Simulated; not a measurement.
# Hf10Ni6, PBEsol: a self-consistent calculation at fixed positions

Program: an electronic-structure code (development build), plane waves with its own PAW datasets. The cell is a known structure type with other elements put in, at an estimated volume. It was generated, and needn't be a real material.

## Input

Lengths are in Å, energies in eV and positions fractional. Keys for the starting density, mixing and convergence are left out.

```yaml
crystal:
  lattice:
    - [7.60341052, 0.0, 0.0]
    - [-3.80170526, 6.58474667, 0.0]
    - [0.0, 0.0, 5.2764457]
  atoms:
    - { symbol: Hf, position: [0.3333, 0.6667, 0.0] }
    - { symbol: Hf, position: [0.6666, 0.3333, 0.5] }
    - { symbol: Hf, position: [0.6667, 0.3333, 0.0] }
    - { symbol: Hf, position: [0.3334, 0.6667, 0.5] }
    - { symbol: Ni, position: [0.6, 0.0, 0.25] }
    - { symbol: Ni, position: [0.6, 0.6, 0.75] }
    - { symbol: Ni, position: [0.0, 0.6, 0.25] }
    - { symbol: Ni, position: [0.4, 0.0, 0.75] }
    - { symbol: Ni, position: [0.4, 0.4, 0.25] }
    - { symbol: Ni, position: [0.0, 0.4, 0.75] }
    - { symbol: Hf, position: [0.23, 0.0, 0.25] }
    - { symbol: Hf, position: [0.23, 0.23, 0.75] }
    - { symbol: Hf, position: [0.0, 0.23, 0.25] }
    - { symbol: Hf, position: [0.77, 0.0, 0.75] }
    - { symbol: Hf, position: [0.77, 0.77, 0.25] }
    - { symbol: Hf, position: [0.0, 0.77, 0.75] }
kpoints:
  mp_grid: { grid: [3, 3, 4], shift: [0.0, 0.0, 0.0] }
magnetization:
  spin_polarized: false
scf:
  occupations: { method: fermi_dirac }
  lower_state_search: "off"
hamiltonian:
  pseudopotentials: { kind: paw }
  xc: pbesol
basis:
  ecutwfc: 420
```

## Result

- Free energy: -190814.4933 eV per cell, -11925.9058 eV per atom (its zero depends on the PAW datasets)
- Energy extrapolated to zero smearing: -190814.1488 eV per cell
- Valence electrons: 368
- k-points at the start of the run: 14
- Spin: not polarised

Electrons near each atom are the smooth valence density's integral over a sphere (radii in Å: Hf 1.40, Ni 1.38). The spheres may overlap, only waves up to 11 Å⁻¹ are summed, and the values aren't ionic charges.

| Atom | Electrons |
|---|---|
| Hf 1 | 24.41 |
| Hf 2 | 24.41 |
| Hf 3 | 24.41 |
| Hf 4 | 24.41 |
| Ni 5 | 17.95 |
| Ni 6 | 17.94 |
| Ni 7 | 17.94 |
| Ni 8 | 17.95 |
| Ni 9 | 17.94 |
| Ni 10 | 17.94 |
| Hf 11 | 24.07 |
| Hf 12 | 24.08 |
| Hf 13 | 24.08 |
| Hf 14 | 24.07 |
| Hf 15 | 24.08 |
| Hf 16 | 24.08 |

Long-wave Fourier components of the smooth valence density, as its integral over the cell times exp(-iG·r), in electrons:

| h k l | d, Å | Re | Im |
|---|---|---|---|
| 0 1 0 | 6.585 | -9.09 | 0.00 |
| 1 0 0 | 6.585 | -9.12 | 0.00 |
| 1 -1 0 | 6.585 | -9.12 | 0.00 |
| 1 0 1 | 4.118 | 0.02 | 0.00 |
| 1 0 -1 | 4.118 | 0.02 | 0.00 |
| 1 -1 1 | 4.118 | -0.02 | 0.00 |
| 1 -1 -1 | 4.118 | -0.02 | 0.00 |
| 1 1 0 | 3.802 | 11.9 | 0.00 |
| 1 -2 0 | 3.802 | 11.9 | 0.00 |
| 2 -1 0 | 3.802 | 11.9 | 0.00 |
| 0 2 0 | 3.292 | -25.6 | 0.00 |
| 2 0 0 | 3.292 | -25.5 | 0.00 |
| 2 -2 0 | 3.292 | -25.5 | 0.00 |
| 1 1 1 | 3.084 | -2.65 | 0.00 |

This state isn't known to be the ground state.
